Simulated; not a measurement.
# O3Se2Co2La2, r2SCAN: a self-consistent calculation at fixed positions

Program: an electronic-structure code (development build), plane waves with its own PAW datasets. The cell is a crystal's, with a point defect. It was generated, and needn't be a real material.

## Input

Lengths are in Å, energies in eV and positions fractional. Keys for the starting density, mixing and convergence are left out.

```yaml
crystal:
  lattice:
    - [0.006153, 3.942708, 0.005249]
    - [3.961958, 0.006153, 0.007096]
    - [1.967998, 1.962552, -8.949947]
  atoms:
    - { symbol: O, position: [0.257419, 0.740615, 0.502993] }
    - { symbol: O, position: [0.752368, 0.266609, 0.506149] }
    - { symbol: O, position: [0.524937, 0.502556, 0.984275] }
    - { symbol: Se, position: [0.100899, 0.069452, 0.830233] }
    - { symbol: Co, position: [0.874865, 0.90083, 0.206668] }
    - { symbol: Se, position: [0.987398, 0.479264, 0.00209] }
    - { symbol: Co, position: [0.47685, 0.049047, 0.987697] }
    - { symbol: La, position: [0.658026, 0.661874, 0.639779] }
    - { symbol: La, position: [0.292718, 0.320139, 0.339715] }
kpoints:
  mp_grid: { grid: [5, 5, 2], shift: [0.0, 0.0, 0.0] }
magnetization:
  spin_polarized: false
scf:
  occupations: { method: fermi_dirac }
  lower_state_search: "off"
hamiltonian:
  pseudopotentials: { kind: paw }
  xc: r2scan
basis:
  ecutwfc: 500
```

## Result

- Free energy: -35456.4900 eV per cell, -3939.6100 eV per atom (its zero depends on the PAW datasets)
- Energy extrapolated to zero smearing: -35456.3817 eV per cell
- Valence electrons: 106
- k-points at the start of the run: 26
- Spin: not polarised

Electrons near each atom are the smooth valence density's integral over a sphere (radii in Å: O 0.95, Se 1.40, Co 1.39, La 1.40). The spheres may overlap, only waves up to 11 Å⁻¹ are summed, and the values aren't ionic charges.

| Atom | Electrons |
|---|---|
| O 1 | 5.73 |
| O 2 | 5.75 |
| O 3 | 5.82 |
| Se 4 | 15.38 |
| Co 5 | 16.42 |
| Se 6 | 15.51 |
| Co 7 | 17.17 |
| La 8 | 8.39 |
| La 9 | 8.28 |

Long-wave Fourier components of the smooth valence density, as its integral over the cell times exp(-iG·r), in electrons:

| h k l | d, Å | Re | Im |
|---|---|---|---|
| 0 0 1 | 8.956 | 25.9 | -1.21 |
| 0 0 2 | 4.478 | 19.7 | 5.20 |
| 0 1 0 | 3.871 | 12.7 | -3.18 |
| 0 1 1 | 3.865 | 13.6 | -7.19 |
| 1 0 0 | 3.853 | 8.74 | 1.47 |
| 1 0 1 | 3.848 | 11.8 | -4.91 |
| 0 1 -1 | 3.307 | 2.64 | -5.18 |
| 0 1 2 | 3.296 | -1.40 | -3.02 |
| 1 0 -1 | 3.294 | -4.86 | 2.24 |
| 1 0 2 | 3.286 | 0.84 | -2.28 |
| 0 0 3 | 2.985 | 5.16 | 14.0 |
| 1 1 1 | 2.799 | 2.60 | 2.64 |
| 1 -1 0 | 2.790 | 3.48 | -4.71 |
| 1 1 0 | 2.675 | -6.14 | 0.69 |

This state isn't known to be the ground state.
